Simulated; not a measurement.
# Cs3Cl6Eu, a composed functional: a self-consistent calculation at fixed positions

Program: an electronic-structure code (development build), plane waves with its own PAW datasets. The cell is a known structure type with other elements put in, at an estimated volume. It was generated, and needn't be a real material.

## Input

Lengths are in Å, energies in eV and positions fractional. Keys for the starting density, mixing and convergence are left out.

```yaml
crystal:
  lattice:
    - [0.0, 5.661365, 5.661365]
    - [5.661365, 0.0, 5.661365]
    - [5.661365, 5.661365, 0.0]
  atoms:
    - { symbol: Cs, position: [0.25, 0.25, 0.25] }
    - { symbol: Cs, position: [0.75, 0.75, 0.75] }
    - { symbol: Cs, position: [0.5, 0.5, 0.5] }
    - { symbol: Cl, position: [0.238, 0.762, 0.762] }
    - { symbol: Cl, position: [0.762, 0.238, 0.762] }
    - { symbol: Cl, position: [0.762, 0.238, 0.238] }
    - { symbol: Cl, position: [0.238, 0.762, 0.238] }
    - { symbol: Cl, position: [0.762, 0.762, 0.238] }
    - { symbol: Cl, position: [0.238, 0.238, 0.762] }
    - { symbol: Eu, position: [0.0, 0.0, 0.0] }
kpoints:
  mp_grid: { grid: [3, 3, 3], shift: [0.0, 0.0, 0.0] }
magnetization:
  spin_polarized: false
scf:
  occupations: { method: fermi_dirac }
  lower_state_search: "off"
hamiltonian:
  pseudopotentials: { kind: paw }
  xc: { exchange: { pbe: 0.86, rpw86: 0.14 }, correlation: pbesol }
basis:
  ecutwfc: 420
```

## Result

- Free energy: -32375.5278 eV per cell, -3237.5528 eV per atom (its zero depends on the PAW datasets)
- Energy extrapolated to zero smearing: -32375.2004 eV per cell
- Valence electrons: 86
- k-points at the start of the run: 4
- Spin: not polarised

Electrons near each atom are the smooth valence density's integral over a sphere (radii in Å: Cs 1.40, Cl 1.28, Eu 1.40). The spheres may overlap, only waves up to 11 Å⁻¹ are summed, and the values aren't ionic charges.

| Atom | Electrons |
|---|---|
| Cs 1 | 6.66 |
| Cs 2 | 6.66 |
| Cs 3 | 6.81 |
| Cl 4 | 6.24 |
| Cl 5 | 6.24 |
| Cl 6 | 6.24 |
| Cl 7 | 6.24 |
| Cl 8 | 6.24 |
| Cl 9 | 6.24 |
| Eu 10 | 14.68 |

Long-wave Fourier components of the smooth valence density, as its integral over the cell times exp(-iG·r), in electrons:

| h k l | d, Å | Re | Im |
|---|---|---|---|
| 0 0 1 | 6.537 | 10.4 | 0.00 |
| 0 1 0 | 6.537 | 10.4 | 0.00 |
| 1 0 0 | 6.537 | 10.4 | 0.00 |
| 1 1 1 | 6.537 | 10.4 | 0.00 |
| 0 1 1 | 5.661 | 19.6 | 0.00 |
| 1 0 1 | 5.661 | 19.6 | 0.00 |
| 1 1 0 | 5.661 | 19.6 | 0.00 |
| 0 1 -1 | 4.003 | 16.3 | 0.00 |
| 1 0 -1 | 4.003 | 16.3 | 0.00 |
| 1 1 2 | 4.003 | 16.3 | 0.00 |
| 1 2 1 | 4.003 | 16.3 | 0.00 |
| 1 -1 0 | 4.003 | 16.3 | 0.00 |
| 2 1 1 | 4.003 | 16.3 | 0.00 |
| 1 1 -1 | 3.414 | 6.16 | 0.00 |

This state isn't known to be the ground state.
